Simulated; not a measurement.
# Ir2CB2Ce, PBE +U: a self-consistent calculation at fixed positions

Program: an electronic-structure code (development build), plane waves with its own PAW datasets. The cell is strained, with displaced atoms. It was generated, and needn't be a real material.

## Input

Lengths are in Å, energies in eV and positions fractional. Keys for the starting density, mixing and convergence are left out.

```yaml
crystal:
  lattice:
    - [0.001386, 3.753984, -0.004366]
    - [3.743048, 0.001386, -0.000596]
    - [1.873019, 1.883559, -5.02936]
  atoms:
    - { symbol: Ir, position: [0.774478, 0.227702, 0.474096], spin: 1.0 }
    - { symbol: Ir, position: [0.276952, 0.743802, 0.508693], spin: -1.0 }
    - { symbol: C, position: [0.988888, 0.99626, 0.038616], spin: 0.0 }
    - { symbol: B, position: [0.145737, 0.12422, 0.698755], spin: 0.0 }
    - { symbol: B, position: [0.813468, 0.838811, 0.274802], spin: 0.0 }
    - { symbol: Ce, position: [0.529137, 0.479459, 0.009167], spin: 1.0 }
kpoints:
  mp_grid: { grid: [5, 5, 4], shift: [0.0, 0.0, 0.0] }
magnetization:
  spin_polarized: true
scf:
  occupations: { method: tetrahedron }
hamiltonian:
  pseudopotentials: { kind: paw }
  xc: pbe
  hubbard:
    projectors: all-electron-ortho-atomic
    sites: [{ species: Ce, l: f, u_eff: 6.15 }]
basis:
  ecutwfc: 420
```

## Result

- Free energy: -31007.7244 eV per cell, -5167.9541 eV per atom (its zero depends on the PAW datasets)
- Valence electrons: 56
- k-points at the start of the run: 51
- Spin: collinear
- Total spin moment of the cell: about 0.9 μB

Electrons near each atom are the smooth valence density's integral over a sphere (radii in Å: Ir 1.40, C 1.06, B 1.15, Ce 1.40). The spheres may overlap, only waves up to 11 Å⁻¹ are summed, and the values aren't ionic charges. The spin moments are the program's own, from other spheres that don't overlap.

| Atom | Electrons | Spin moment, μB |
|---|---|---|
| Ir 1 | 16.61 | -0.02 |
| Ir 2 | 16.70 | -0.01 |
| C 3 | 4.45 | -0.01 |
| B 4 | 3.43 | 0.00 |
| B 5 | 4.57 | 0.00 |
| Ce 6 | 9.50 | 0.91 |

Eigenvalues of the Hubbard occupation matrices (spin up; spin down):

- Ce 6 4f: 0.01 0.01 0.01 0.01 0.01 0.02 0.96; 0.01 0.01 0.01 0.01 0.01 0.01 0.02

Long-wave Fourier components of the smooth valence density, as its integral over the cell times exp(-iG·r), in electrons:

| h k l | d, Å | Re | Im |
|---|---|---|---|
| 0 0 1 | 5.027 | -17.2 | -2.89 |
| 1 0 1 | 3.519 | 2.20 | 1.10 |
| 1 0 0 | 3.514 | -1.42 | 1.57 |
| 0 1 1 | 3.508 | -4.59 | -1.19 |
| 0 1 0 | 3.507 | 0.32 | -0.28 |
| 1 1 1 | 2.652 | -9.30 | 0.41 |
| 1 -1 0 | 2.650 | -8.99 | 3.38 |
| 0 0 2 | 2.513 | 18.8 | 0.00 |
| 1 0 2 | 2.503 | -6.45 | -0.27 |
| 0 1 2 | 2.497 | 1.07 | -0.71 |
| 1 0 -1 | 2.497 | -4.77 | 1.39 |
| 0 1 -1 | 2.496 | -2.11 | 0.03 |
| 1 1 2 | 2.347 | 18.4 | -0.86 |
| 1 -1 1 | 2.345 | 18.6 | -4.36 |

This state isn't known to be the ground state. An open f shell has many self-consistent states, and a run often ends in a higher one.
